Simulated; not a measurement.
# PrRh2Si2, PBEsol: a self-consistent calculation at fixed positions

Program: an electronic-structure code (development build), plane waves with its own PAW datasets. The cell is a known structure type with other elements put in, at an estimated volume. It was generated, and needn't be a real material.

## Input

Lengths are in Å, energies in eV and positions fractional. Keys for the starting density, mixing and convergence are left out.

```yaml
crystal:
  lattice:
    - [0.0, 4.032229, 0.0]
    - [4.032229, 0.0, 0.0]
    - [2.016114, 2.016114, -5.026144]
  atoms:
    - { symbol: Pr, position: [0.0, 0.0, 0.0] }
    - { symbol: Rh, position: [0.75, 0.25, 0.5] }
    - { symbol: Rh, position: [0.25, 0.75, 0.5] }
    - { symbol: Si, position: [0.375, 0.375, 0.25] }
    - { symbol: Si, position: [0.625, 0.625, 0.75] }
kpoints:
  mp_grid: { grid: [5, 5, 4], shift: [0.5, 0.5, 0.0] }
magnetization:
  spin_polarized: false
scf:
  occupations: { method: gaussian, width: 0.1054 }
  lower_state_search: "off"
hamiltonian:
  pseudopotentials: { kind: paw }
  xc: pbesol
basis:
  ecutwfc: 420
```

## Result

- Free energy: -20766.9823 eV per cell, -4153.3965 eV per atom (its zero depends on the PAW datasets)
- Energy extrapolated to zero smearing: -20766.9402 eV per cell
- Valence electrons: 55
- k-points at the start of the run: 33
- Spin: not polarised

Electrons near each atom are the smooth valence density's integral over a sphere (radii in Å: Pr 1.40, Rh 1.40, Si 1.40). The spheres may overlap, only waves up to 11 Å⁻¹ are summed, and the values aren't ionic charges.

| Atom | Electrons |
|---|---|
| Pr 1 | 10.46 |
| Rh 2 | 16.63 |
| Rh 3 | 16.63 |
| Si 4 | 3.94 |
| Si 5 | 3.94 |

Long-wave Fourier components of the smooth valence density, as its integral over the cell times exp(-iG·r), in electrons:

| h k l | d, Å | Re | Im |
|---|---|---|---|
| 0 0 1 | 5.026 | -19.2 | 0.00 |
| 0 1 0 | 3.742 | 4.81 | 0.00 |
| 0 1 1 | 3.742 | 4.81 | 0.00 |
| 1 0 0 | 3.742 | 4.81 | 0.00 |
| 1 0 1 | 3.742 | 4.81 | 0.00 |
| 1 1 1 | 2.851 | -13.6 | 0.00 |
| 1 -1 0 | 2.851 | -13.6 | 0.00 |
| 0 1 2 | 2.577 | 5.22 | 0.00 |
| 0 1 -1 | 2.577 | 5.22 | 0.00 |
| 1 0 2 | 2.577 | 5.22 | 0.00 |
| 1 0 -1 | 2.577 | 5.22 | 0.00 |
| 0 0 2 | 2.513 | 20.8 | 0.00 |
| 1 1 2 | 2.480 | 21.7 | 0.00 |
| 1 -1 1 | 2.480 | 21.7 | 0.00 |

This state isn't known to be the ground state.
